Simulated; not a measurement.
# Ba2HoCuO6, PBE: a self-consistent calculation at fixed positions

Program: an electronic-structure code (development build), plane waves with its own PAW datasets. The cell is a known structure type with other elements put in, then strained and with its atoms displaced. It was generated, and needn't be a real material.

## Input

Lengths are in Å, energies in eV and positions fractional. Keys for the starting density, mixing and convergence are left out.

```yaml
crystal:
  lattice:
    - [-0.03, 4.211381, 4.210745]
    - [4.21718, -0.015379, 4.196124]
    - [4.233093, 4.212672, -0.031292]
  atoms:
    - { symbol: Ba, position: [0.234274, 0.252938, 0.251043] }
    - { symbol: Ba, position: [0.730406, 0.724415, 0.765686] }
    - { symbol: Ho, position: [0.026945, 0.992671, 0.984422] }
    - { symbol: Cu, position: [0.477389, 0.499515, 0.510358] }
    - { symbol: O, position: [0.726301, 0.288133, 0.232487] }
    - { symbol: O, position: [0.261427, 0.722824, 0.290672] }
    - { symbol: O, position: [0.290262, 0.737778, 0.709762] }
    - { symbol: O, position: [0.728289, 0.245828, 0.708652] }
    - { symbol: O, position: [0.256859, 0.307403, 0.697507] }
    - { symbol: O, position: [0.742073, 0.7309, 0.228134] }
kpoints:
  mp_grid: { grid: [4, 4, 4], shift: [0.5, 0.0, 0.5] }
magnetization:
  spin_polarized: false
scf:
  occupations: { method: fermi_dirac, width: 0.0111 }
  lower_state_search: "off"
hamiltonian:
  pseudopotentials: { kind: paw }
  xc: pbe
basis:
  ecutwfc: 420
```

## Result

- Free energy: -33249.0173 eV per cell, -3324.9017 eV per atom (its zero depends on the PAW datasets)
- Energy extrapolated to zero smearing: -33249.0063 eV per cell
- Valence electrons: 96
- k-points at the start of the run: 32
- Spin: not polarised

Electrons near each atom are the smooth valence density's integral over a sphere (radii in Å: Ba 1.40, Ho 1.40, Cu 1.40, O 0.95). The spheres may overlap, only waves up to 11 Å⁻¹ are summed, and the values aren't ionic charges.

| Atom | Electrons |
|---|---|
| Ba 1 | 7.37 |
| Ba 2 | 7.39 |
| Ho 3 | 19.03 |
| Cu 4 | 19.95 |
| O 5 | 5.52 |
| O 6 | 5.59 |
| O 7 | 5.60 |
| O 8 | 5.54 |
| O 9 | 5.64 |
| O 10 | 5.51 |

Long-wave Fourier components of the smooth valence density, as its integral over the cell times exp(-iG·r), in electrons:

| h k l | d, Å | Re | Im |
|---|---|---|---|
| 0 0 1 | 4.899 | -3.58 | 2.34 |
| 1 0 0 | 4.897 | -3.59 | -5.13 |
| 0 1 0 | 4.874 | -5.78 | 1.05 |
| 1 1 1 | 4.851 | -4.28 | -2.33 |
| 0 1 1 | 4.240 | 31.5 | 2.32 |
| 1 0 1 | 4.220 | 31.9 | 2.91 |
| 1 1 0 | 4.219 | 32.0 | -0.50 |
| 1 0 -1 | 3.007 | 25.5 | 4.83 |
| 1 -1 0 | 2.996 | 25.6 | 0.79 |
| 0 1 -1 | 2.989 | 26.6 | 0.93 |
| 1 1 2 | 2.986 | 26.5 | 1.69 |
| 2 1 1 | 2.978 | 25.6 | -0.33 |
| 1 2 1 | 2.974 | 25.7 | 5.12 |
| 1 -1 -1 | 2.564 | 3.02 | -7.04 |

This state isn't known to be the ground state.
